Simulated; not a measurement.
# La2F4, PBE: a self-consistent calculation at fixed positions

Program: an electronic-structure code (development build), plane waves with its own PAW datasets. The cell is a known structure type with other elements put in, then strained and with its atoms displaced. It was generated, and needn't be a real material.

## Input

Lengths are in Å, energies in eV and positions fractional. Keys for the starting density, mixing and convergence are left out.

```yaml
crystal:
  lattice:
    - [4.131795, -0.004927, -0.01498]
    - [-0.004927, 4.064444, 0.056715]
    - [-0.021379, 0.080941, 5.86096]
  atoms:
    - { symbol: La, position: [0.522897, 0.985607, 0.778812] }
    - { symbol: La, position: [0.02424, 0.545283, 0.193648] }
    - { symbol: F, position: [0.979423, 0.019568, 0.513922] }
    - { symbol: F, position: [0.491246, 0.540084, 0.517228] }
    - { symbol: F, position: [0.992333, 0.999065, 0.013488] }
    - { symbol: F, position: [0.498031, 0.439603, 0.025055] }
kpoints:
  mp_grid: { grid: [4, 5, 3], shift: [0.5, 0.0, 0.0] }
magnetization:
  spin_polarized: false
scf:
  occupations: { method: fermi_dirac, width: 0.033 }
  lower_state_search: "off"
hamiltonian:
  pseudopotentials: { kind: paw }
  xc: pbe
basis:
  ecutwfc: 420
```

## Result

- Free energy: -15741.8817 eV per cell, -2623.6469 eV per atom (its zero depends on the PAW datasets)
- Energy extrapolated to zero smearing: -15741.8705 eV per cell
- Valence electrons: 50
- k-points at the start of the run: 30
- Spin: not polarised

Electrons near each atom are the smooth valence density's integral over a sphere (radii in Å: La 1.40, F 0.96). The spheres may overlap, only waves up to 11 Å⁻¹ are summed, and the values aren't ionic charges.

| Atom | Electrons |
|---|---|
| La 1 | 8.29 |
| La 2 | 8.40 |
| F 3 | 6.69 |
| F 4 | 6.70 |
| F 5 | 6.82 |
| F 6 | 6.79 |

Long-wave Fourier components of the smooth valence density, as its integral over the cell times exp(-iG·r), in electrons:

| h k l | d, Å | Re | Im |
|---|---|---|---|
| 0 0 1 | 5.859 | 4.11 | 0.15 |
| 1 0 0 | 4.132 | -0.01 | 0.64 |
| 0 1 0 | 4.063 | 0.71 | 0.88 |
| 1 0 -1 | 3.388 | 2.28 | 8.53 |
| 0 1 1 | 3.383 | -0.02 | 7.09 |
| 1 0 1 | 3.365 | -0.55 | -9.16 |
| 0 1 -1 | 3.296 | -0.84 | -11.2 |
| 0 0 2 | 2.930 | 14.4 | -5.84 |
| 1 -1 0 | 2.900 | 13.1 | 1.68 |
| 1 1 0 | 2.894 | 13.6 | 3.12 |
| 1 -1 -1 | 2.625 | -0.13 | -4.08 |
| 1 1 1 | 2.610 | -0.50 | 2.99 |
| 1 1 -1 | 2.580 | -3.42 | 4.21 |
| 1 -1 1 | 2.574 | -3.26 | -4.67 |

This state isn't known to be the ground state.
